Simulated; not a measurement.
# Pt4P8, PBE with spin-orbit coupling: a self-consistent calculation at fixed positions

Program: an electronic-structure code (development build), plane waves with its own PAW datasets. The cell is strained, with displaced atoms. It was generated, and needn't be a real material.

## Input

Lengths are in Å, energies in eV and positions fractional. Keys for the starting density, mixing and convergence are left out.

```yaml
crystal:
  lattice:
    - [5.870927, 0.012095, 0.005285]
    - [0.012095, 5.912342, -0.03356]
    - [0.005285, -0.03356, 5.868975]
  atoms:
    - { symbol: Pt, position: [0.038724, 0.033304, 0.005673] }
    - { symbol: Pt, position: [0.521367, 0.985138, 0.488081] }
    - { symbol: Pt, position: [0.539693, 0.491331, 0.014373] }
    - { symbol: Pt, position: [0.07072, 0.497667, 0.486281] }
    - { symbol: P, position: [0.383101, 0.346301, 0.410976] }
    - { symbol: P, position: [0.065099, 0.610641, 0.857779] }
    - { symbol: P, position: [0.912406, 0.114338, 0.605564] }
    - { symbol: P, position: [0.613877, 0.89031, 0.136095] }
    - { symbol: P, position: [0.601089, 0.609769, 0.664889] }
    - { symbol: P, position: [0.862774, 0.392209, 0.115547] }
    - { symbol: P, position: [0.161803, 0.897062, 0.3982] }
    - { symbol: P, position: [0.377154, 0.153296, 0.896634] }
kpoints:
  mp_grid: { grid: [3, 3, 3], shift: [0.5, 0.5, 0.0] }
magnetization:
  noncollinear: true
  spin_orbit: true
scf:
  occupations: { method: gaussian, width: 0.2382 }
hamiltonian:
  pseudopotentials: { kind: paw_fr }
  xc: pbe
basis:
  ecutwfc: 420
```

## Result

- Free energy: -56278.6831 eV per cell, -4689.8903 eV per atom (its zero depends on the PAW datasets)
- Energy extrapolated to zero smearing: -56278.6707 eV per cell
- Valence electrons: 112
- k-points at the start of the run: 14
- Spin: spinor wavefunctions, with every site's spin moment under 0.01 μB

Electrons near each atom are the smooth valence density's integral over a sphere (radii in Å: Pt 1.40, P 1.39). The spheres may overlap, only waves up to 11 Å⁻¹ are summed, and the values aren't ionic charges.

| Atom | Electrons |
|---|---|
| Pt 1 | 17.15 |
| Pt 2 | 17.43 |
| Pt 3 | 17.54 |
| Pt 4 | 17.39 |
| P 5 | 5.13 |
| P 6 | 4.58 |
| P 7 | 4.55 |
| P 8 | 4.71 |
| P 9 | 4.66 |
| P 10 | 5.17 |
| P 11 | 4.86 |
| P 12 | 4.85 |

Long-wave Fourier components of the smooth valence density, as its integral over the cell times exp(-iG·r), in electrons:

| h k l | d, Å | Re | Im |
|---|---|---|---|
| 0 1 0 | 5.912 | -0.36 | -4.41 |
| 1 0 0 | 5.871 | -1.59 | -4.85 |
| 0 0 1 | 5.869 | -0.35 | -3.30 |
| 0 1 -1 | 4.189 | -0.92 | -3.28 |
| 1 1 0 | 4.174 | -1.58 | -3.52 |
| 1 -1 0 | 4.157 | 1.78 | 2.63 |
| 1 0 1 | 4.154 | 1.06 | 7.77 |
| 1 0 -1 | 4.147 | 1.18 | 4.56 |
| 0 1 1 | 4.141 | -1.97 | -5.42 |
| 1 1 -1 | 3.413 | 38.5 | -13.7 |
| 1 -1 1 | 3.407 | 40.0 | -10.6 |
| 1 1 1 | 3.391 | 37.6 | -12.1 |
| 1 -1 -1 | 3.377 | 38.8 | -14.3 |
| 0 2 0 | 2.956 | 42.3 | -0.89 |

This state isn't known to be the ground state.
